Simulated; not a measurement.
# Sb4Pd8, BLYP: a self-consistent calculation at fixed positions

Program: an electronic-structure code (development build), plane waves with its own PAW datasets. The cell is a known structure type with other elements put in, at an estimated volume. It was generated, and needn't be a real material.

## Input

Lengths are in Å, energies in eV and positions fractional. Keys for the starting density, mixing and convergence are left out.

```yaml
crystal:
  lattice:
    - [5.828585, 0.0, 0.0]
    - [0.0, 4.248485, 0.0]
    - [0.0, 0.0, 8.077305]
  atoms:
    - { symbol: Sb, position: [0.2861, 0.25, 0.1079] }
    - { symbol: Sb, position: [0.2139, 0.75, 0.6079] }
    - { symbol: Sb, position: [0.7861, 0.25, 0.3921] }
    - { symbol: Sb, position: [0.7139, 0.75, 0.8921] }
    - { symbol: Pd, position: [0.9591, 0.25, 0.7032] }
    - { symbol: Pd, position: [0.5409, 0.75, 0.2032] }
    - { symbol: Pd, position: [0.4591, 0.25, 0.7968] }
    - { symbol: Pd, position: [0.0409, 0.75, 0.2968] }
    - { symbol: Pd, position: [0.8384, 0.25, 0.0677] }
    - { symbol: Pd, position: [0.6616, 0.75, 0.5677] }
    - { symbol: Pd, position: [0.3384, 0.25, 0.4323] }
    - { symbol: Pd, position: [0.1616, 0.75, 0.9323] }
kpoints:
  mp_grid: { grid: [3, 4, 3], shift: [0.0, 0.5, 0.5] }
magnetization:
  spin_polarized: false
scf:
  occupations: { method: fermi_dirac }
  lower_state_search: "off"
hamiltonian:
  pseudopotentials: { kind: paw }
  xc: blyp
basis:
  ecutwfc: 420
```

## Result

- Free energy: -81907.3077 eV per cell, -6825.6090 eV per atom (its zero depends on the PAW datasets)
- Energy extrapolated to zero smearing: -81907.2325 eV per cell
- Valence electrons: 204
- k-points at the start of the run: 8
- Spin: not polarised

Electrons near each atom are the smooth valence density's integral over a sphere (radii in Å: Sb 1.40, Pd 1.40). The spheres may overlap, only waves up to 11 Å⁻¹ are summed, and the values aren't ionic charges.

| Atom | Electrons |
|---|---|
| Sb 1 | 13.35 |
| Sb 2 | 13.35 |
| Sb 3 | 13.35 |
| Sb 4 | 13.35 |
| Pd 5 | 17.41 |
| Pd 6 | 17.41 |
| Pd 7 | 17.41 |
| Pd 8 | 17.41 |
| Pd 9 | 17.51 |
| Pd 10 | 17.51 |
| Pd 11 | 17.51 |
| Pd 12 | 17.51 |

Long-wave Fourier components of the smooth valence density, as the integral over the cell of the density times exp(-iG·r), in electrons:

| h k l | d, Å | Re | Im |
|---|---|---|---|
| 1 0 1 | 4.726 | 3.74 | 0.00 |
| 1 0 -1 | 4.726 | 3.74 | 0.00 |
| 0 0 2 | 4.039 | -0.41 | 0.00 |
| 0 1 1 | 3.760 | 3.38 | 0.00 |
| 0 1 -1 | 3.760 | -3.38 | 0.00 |
| 1 0 2 | 3.320 | 2.78 | 0.00 |
| 1 0 -2 | 3.320 | -2.78 | 0.00 |
| 1 1 1 | 3.160 | 5.97 | 0.00 |
| 1 1 -1 | 3.160 | 5.97 | 0.00 |
| 1 -1 1 | 3.160 | -5.97 | 0.00 |
| 1 -1 -1 | 3.160 | -5.97 | 0.00 |
| 2 0 0 | 2.914 | -11.5 | 0.00 |
| 2 0 1 | 2.741 | 4.75 | 0.00 |
| 2 0 -1 | 2.741 | -4.75 | 0.00 |

This state isn't known to be the ground state.
